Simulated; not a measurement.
# Tb2Ag4In2, r2SCAN +U: a self-consistent calculation at fixed positions

Program: an electronic-structure code (development build), plane waves with its own PAW datasets. The cell is a crystal's, with a point defect. It was generated, and needn't be a real material.

## Input

Lengths are in Å, energies in eV and positions fractional. Keys for the starting density, mixing and convergence are left out.

```yaml
crystal:
  lattice:
    - [-7.104494, 3.540171, 3.52986]
    - [3.556596, -0.006053, 3.54461]
    - [3.553723, 3.546303, -0.00318]
  atoms:
    - { symbol: Tb, position: [0.244361, 0.720928, 0.757338] }
    - { symbol: Ag, position: [0.748495, 0.208213, 0.256988] }
    - { symbol: In, position: [0.985435, 0.073403, 0.897185] }
    - { symbol: In, position: [0.526694, 0.509061, 0.422011] }
    - { symbol: Ag, position: [0.128541, 0.386669, 0.384507] }
    - { symbol: Tb, position: [0.674048, 0.891855, 0.885268] }
    - { symbol: Ag, position: [0.377509, 0.122942, 0.071677] }
    - { symbol: Ag, position: [0.8574, 0.565234, 0.669456] }
kpoints:
  mp_grid: { grid: [3, 4, 4], shift: [0.0, 0.5, 0.5] }
magnetization:
  spin_polarized: false
scf:
  occupations: { method: fermi_dirac, width: 0.0862 }
hamiltonian:
  pseudopotentials: { kind: paw }
  xc: r2scan
  hubbard:
    projectors: all-electron-ortho-atomic
    sites: [{ species: Tb, l: f, u_eff: 5.43 }]
basis:
  ecutwfc: 500
```

## Result

- Free energy: -61540.2473 eV per cell, -7692.5309 eV per atom (its zero depends on the PAW datasets)
- Energy extrapolated to zero smearing: -61540.1874 eV per cell
- Valence electrons: 140
- k-points at the start of the run: 24
- Spin: not polarised

Electrons near each atom are the smooth valence density's integral over a sphere (radii in Å: Tb 1.40, Ag 1.40, In 1.40). The spheres may overlap, only waves up to 11 Å⁻¹ are summed, and the values aren't ionic charges.

| Atom | Electrons |
|---|---|
| Tb 1 | 16.66 |
| Ag 2 | 18.12 |
| In 3 | 11.70 |
| In 4 | 11.55 |
| Ag 5 | 18.09 |
| Tb 6 | 16.91 |
| Ag 7 | 18.04 |
| Ag 8 | 18.18 |

Eigenvalues of the Hubbard occupation matrices (for one spin):

- Tb 1 4f: 0.01 0.02 0.02 1.00 1.00 1.00 1.00
- Tb 6 4f: 0.01 0.01 0.02 1.00 1.00 1.00 1.00

Long-wave Fourier components of the smooth valence density, as its integral over the cell times exp(-iG·r), in electrons:

| h k l | d, Å | Re | Im |
|---|---|---|---|
| 1 0 0 | 8.178 | 3.22 | 7.64 |
| 1 -1 -1 | 4.284 | -3.02 | -2.96 |
| 0 0 1 | 4.281 | 4.93 | 6.13 |
| 0 1 0 | 4.279 | -3.17 | -10.3 |
| 1 -1 0 | 4.103 | -13.2 | 8.93 |
| 1 0 -1 | 4.098 | -10.1 | -12.2 |
| 0 1 1 | 4.093 | 0.47 | 0.14 |
| 2 0 0 | 4.089 | -22.4 | 0.71 |
| 2 -1 -1 | 3.554 | -11.2 | -1.92 |
| 1 0 1 | 3.546 | -11.8 | 11.8 |
| 1 1 0 | 3.542 | -9.74 | 1.57 |
| 2 -1 0 | 3.260 | -6.89 | 11.7 |
| 2 0 -1 | 3.255 | 6.13 | 16.4 |
| 1 1 1 | 3.248 | -0.72 | 1.72 |

This state isn't known to be the ground state.
